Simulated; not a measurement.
# Si4Yb3Pt7, PBE: a self-consistent calculation at fixed positions

Program: an electronic-structure code (development build), plane waves with its own PAW datasets. The cell is a slab in vacuum. It was generated, and needn't be a real material.

## Input

Lengths are in Å, energies in eV and positions fractional. Keys for the starting density, mixing and convergence are left out.

```yaml
crystal:
  lattice:
    - [3.954419, 0.0, 0.0]
    - [-1.927194, 7.416752, 0.0]
    - [0.0, 0.0, 15.626043]
  atoms:
    - { symbol: Si, position: [0.716485, 0.93998, 0.482173] }
    - { symbol: Si, position: [0.726165, 0.835756, 0.074708] }
    - { symbol: Yb, position: [0.522201, 0.500139, 0.413549] }
    - { symbol: Yb, position: [0.953371, 0.264541, 0.11136] }
    - { symbol: Yb, position: [0.658725, 0.897408, 0.260731] }
    - { symbol: Pt, position: [0.307073, 0.031063, 0.133422] }
    - { symbol: Pt, position: [0.15332, 0.757759, 0.387578] }
    - { symbol: Pt, position: [0.555023, 0.506954, 0.1991] }
    - { symbol: Pt, position: [0.886281, 0.256293, 0.338049] }
    - { symbol: Pt, position: [0.167859, 0.648873, 0.101252] }
    - { symbol: Pt, position: [0.394372, 0.10909, 0.419726] }
    - { symbol: Pt, position: [0.531052, 0.493841, 0.024183] }
    - { symbol: Si, position: [0.332706, 0.194765, 0.254221] }
    - { symbol: Si, position: [0.020818, 0.574175, 0.269767] }
kpoints:
  mp_grid: { grid: [5, 3, 1], shift: [0.5, 0.0, 0.0] }
magnetization:
  spin_polarized: false
scf:
  occupations: { method: fermi_dirac }
  lower_state_search: "off"
hamiltonian:
  pseudopotentials: { kind: paw }
  xc: pbe
basis:
  ecutwfc: 420
```

## Result

- Free energy: -131593.3711 eV per cell, -9399.5265 eV per atom (its zero depends on the PAW datasets)
- Energy extrapolated to zero smearing: -131593.1310 eV per cell
- Valence electrons: 214
- k-points at the start of the run: 8
- Spin: not polarised

Electrons near each atom are the smooth valence density's integral over a sphere (radii in Å: Si 1.40, Yb 1.40, Pt 1.40). The spheres may overlap, only waves up to 11 Å⁻¹ are summed, and the values aren't ionic charges.

| Atom | Electrons |
|---|---|
| Si 1 | 3.22 |
| Si 2 | 3.47 |
| Yb 3 | 22.17 |
| Yb 4 | 22.33 |
| Yb 5 | 22.20 |
| Pt 6 | 17.33 |
| Pt 7 | 17.21 |
| Pt 8 | 17.48 |
| Pt 9 | 17.41 |
| Pt 10 | 17.35 |
| Pt 11 | 17.31 |
| Pt 12 | 17.06 |
| Si 13 | 4.05 |
| Si 14 | 4.27 |

Long-wave Fourier components of the smooth valence density, as its integral over the cell times exp(-iG·r), in electrons:

| h k l | d, Å | Re | Im |
|---|---|---|---|
| 0 0 1 | 15.626 | 6.17 | -139 |
| 0 0 2 | 7.813 | 0.30 | -2.08 |
| 0 1 0 | 7.417 | -17.1 | -6.66 |
| 0 1 1 | 6.700 | -18.0 | -1.73 |
| 0 1 -1 | 6.700 | -11.2 | -4.79 |
| 0 1 2 | 5.379 | -26.7 | -3.30 |
| 0 1 -2 | 5.379 | -16.6 | -7.39 |
| 0 0 3 | 5.209 | 0.13 | -66.9 |
| 0 1 3 | 4.263 | -24.7 | 23.7 |
| 0 1 -3 | 4.263 | 4.90 | -16.7 |
| 0 0 4 | 3.906 | -41.3 | 8.03 |
| 1 0 0 | 3.827 | -26.7 | -1.69 |
| 1 -1 0 | 3.814 | 1.66 | 4.62 |
| 1 0 1 | 3.717 | 18.4 | 10.2 |

This state isn't known to be the ground state.
